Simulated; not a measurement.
# Pb4F4Br4, PBE: a self-consistent calculation at fixed positions

Program: an electronic-structure code (development build), plane waves with its own PAW datasets. The cell is a slab in vacuum. It was generated, and needn't be a real material.

## Input

Lengths are in Å, energies in eV and positions fractional. Keys for the starting density, mixing and convergence are left out.

```yaml
crystal:
  lattice:
    - [7.572824, 0.0, 0.0]
    - [0.005356, -4.132464, 0.0]
    - [0.0, 0.0, 15.457819]
  atoms:
    - { symbol: Pb, position: [0.158847, 0.422109, 0.042181] }
    - { symbol: Pb, position: [0.206143, 0.567048, 0.325521] }
    - { symbol: Pb, position: [0.802632, 0.986611, 0.204868] }
    - { symbol: Pb, position: [0.814469, 0.001455, 0.484223] }
    - { symbol: F, position: [0.994608, 0.007579, 0.063952] }
    - { symbol: F, position: [0.020752, 0.98952, 0.341451] }
    - { symbol: F, position: [0.97188, 0.479814, 0.17862] }
    - { symbol: F, position: [0.999012, 0.534388, 0.45557] }
    - { symbol: Br, position: [0.680399, 0.506404, 0.05735] }
    - { symbol: Br, position: [0.640185, 0.464503, 0.328942] }
    - { symbol: Br, position: [0.353187, 0.911997, 0.196249] }
    - { symbol: Br, position: [0.344686, 0.909628, 0.456941] }
kpoints:
  mp_grid: { grid: [3, 4, 1], shift: [0.5, 0.0, 0.0] }
magnetization:
  spin_polarized: false
scf:
  occupations: { method: methfessel_paxton, width: 0.0367 }
  lower_state_search: "off"
hamiltonian:
  pseudopotentials: { kind: paw }
  xc: pbe
basis:
  ecutwfc: 420
```

## Result

- Free energy: -61997.0127 eV per cell, -5166.4177 eV per atom (its zero depends on the PAW datasets)
- Energy extrapolated to zero smearing: -61997.0127 eV per cell
- Valence electrons: 112
- k-points at the start of the run: 7
- Spin: not polarised

Electrons near each atom are the smooth valence density's integral over a sphere (radii in Å: Pb 1.40, F 0.96, Br 1.40). The spheres may overlap, only waves up to 11 Å⁻¹ are summed, and the values aren't ionic charges.

| Atom | Electrons |
|---|---|
| Pb 1 | 11.75 |
| Pb 2 | 11.92 |
| Pb 3 | 11.76 |
| Pb 4 | 11.65 |
| F 5 | 6.68 |
| F 6 | 6.68 |
| F 7 | 6.67 |
| F 8 | 6.64 |
| Br 9 | 6.03 |
| Br 10 | 6.05 |
| Br 11 | 6.09 |
| Br 12 | 6.08 |

Long-wave Fourier components of the smooth valence density, as the integral over the cell of the density times exp(-iG·r), in electrons:

| h k l | d, Å | Re | Im |
|---|---|---|---|
| 0 0 1 | 15.458 | -4.99 | -63.4 |
| 0 0 2 | 7.729 | 10.4 | -0.35 |
| 1 0 0 | 7.573 | 31.9 | 1.65 |
| 1 0 1 | 6.801 | 1.20 | -20.8 |
| 1 0 -1 | 6.801 | 1.86 | 12.0 |
| 1 0 2 | 5.409 | 16.6 | -2.72 |
| 1 0 -2 | 5.409 | -0.63 | 2.97 |
| 0 0 3 | 5.153 | -2.48 | -18.0 |
| 1 0 3 | 4.260 | -6.70 | -31.7 |
| 1 0 -3 | 4.260 | 4.22 | -10.6 |
| 0 1 0 | 4.133 | 0.68 | 4.74 |
| 0 1 1 | 3.992 | -4.74 | -8.25 |
| 0 1 -1 | 3.992 | -14.4 | -8.90 |
| 0 0 4 | 3.865 | 12.8 | -4.32 |

This state isn't known to be the ground state.
